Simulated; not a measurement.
# Co2C2O6, PBE: a self-consistent calculation at fixed positions

Program: an electronic-structure code (development build), plane waves with its own PAW datasets. The cell matches entry 9007713 of the Crystallography Open Database, at 0.981 times its volume per atom.

## Input

Lengths are in Å, energies in eV and positions fractional. Keys for the starting density, mixing and convergence are left out.

```yaml
crystal:
  lattice:
    - [2.31584127, 1.33705581, 4.95544726]
    - [-2.31584127, 1.33705581, 4.95544726]
    - [0.0, -2.67410168, 4.95544726]
  atoms:
    - { symbol: Co, position: [0.0, 0.0, 0.0], spin: 3.0 }
    - { symbol: Co, position: [0.5, 0.5, 0.5], spin: -3.0 }
    - { symbol: C, position: [0.25, 0.25, 0.25] }
    - { symbol: C, position: [0.75, 0.75, 0.75] }
    - { symbol: O, position: [0.9734, 0.25, 0.5266] }
    - { symbol: O, position: [0.5266, 0.9734, 0.25] }
    - { symbol: O, position: [0.25, 0.5266, 0.9734] }
    - { symbol: O, position: [0.0266, 0.75, 0.4734] }
    - { symbol: O, position: [0.4734, 0.0266, 0.75] }
    - { symbol: O, position: [0.75, 0.4734, 0.0266] }
kpoints:
  mp_grid: { grid: [5, 5, 5], shift: [0.0, 0.0, 0.0] }
magnetization:
  spin_polarized: true
scf:
  occupations: { method: fermi_dirac }
hamiltonian:
  pseudopotentials: { kind: paw }
  xc: pbe
basis:
  ecutwfc: 420
```

## Result

- Free energy: -14154.8122 eV per cell, -1415.4812 eV per atom (its zero depends on the PAW datasets)
- Energy extrapolated to zero smearing: -14154.7689 eV per cell
- Valence electrons: 78
- k-points at the start of the run: 23
- Spin: collinear
- Total spin moment of the cell: about 0.0 μB

Electrons near each atom are the smooth valence density's integral over a sphere (radii in Å: Co 1.39, C 1.06, O 0.95). The spheres may overlap, only waves up to 11 Å⁻¹ are summed, and the values aren't ionic charges. The spin moments are the program's own, from other spheres that don't overlap.

| Atom | Electrons | Spin moment, μB |
|---|---|---|
| Co 1 | 16.42 | 2.46 |
| Co 2 | 16.42 | -2.46 |
| C 3 | 6.03 | 0.00 |
| C 4 | 6.03 | 0.00 |
| O 5 | 6.00 | 0.00 |
| O 6 | 6.00 | 0.00 |
| O 7 | 6.00 | 0.00 |
| O 8 | 6.00 | 0.00 |
| O 9 | 6.00 | 0.00 |
| O 10 | 6.00 | 0.00 |

Long-wave Fourier components of the smooth valence density, as its integral over the cell times exp(-iG·r), in electrons:

| h k l | d, Å | Re | Im |
|---|---|---|---|
| 0 1 1 | 3.530 | 15.6 | 0.00 |
| 1 0 1 | 3.530 | 15.6 | 0.00 |
| 1 1 0 | 3.530 | 15.6 | 0.00 |
| 1 1 2 | 2.726 | 32.9 | 0.00 |
| 1 2 1 | 2.726 | 32.9 | 0.00 |
| 2 1 1 | 2.726 | 32.9 | 0.00 |
| 2 2 2 | 2.478 | -3.84 | 0.00 |
| 0 1 -1 | 2.316 | 14.9 | 0.00 |
| 1 0 -1 | 2.316 | 14.9 | 0.00 |
| 1 -1 0 | 2.316 | 14.9 | 0.00 |
| 0 1 2 | 2.098 | -14.8 | 0.00 |
| 0 2 1 | 2.098 | 14.8 | 0.00 |
| 1 0 2 | 2.098 | 14.8 | 0.00 |
| 1 2 0 | 2.098 | -14.8 | 0.00 |

This state isn't known to be the ground state.
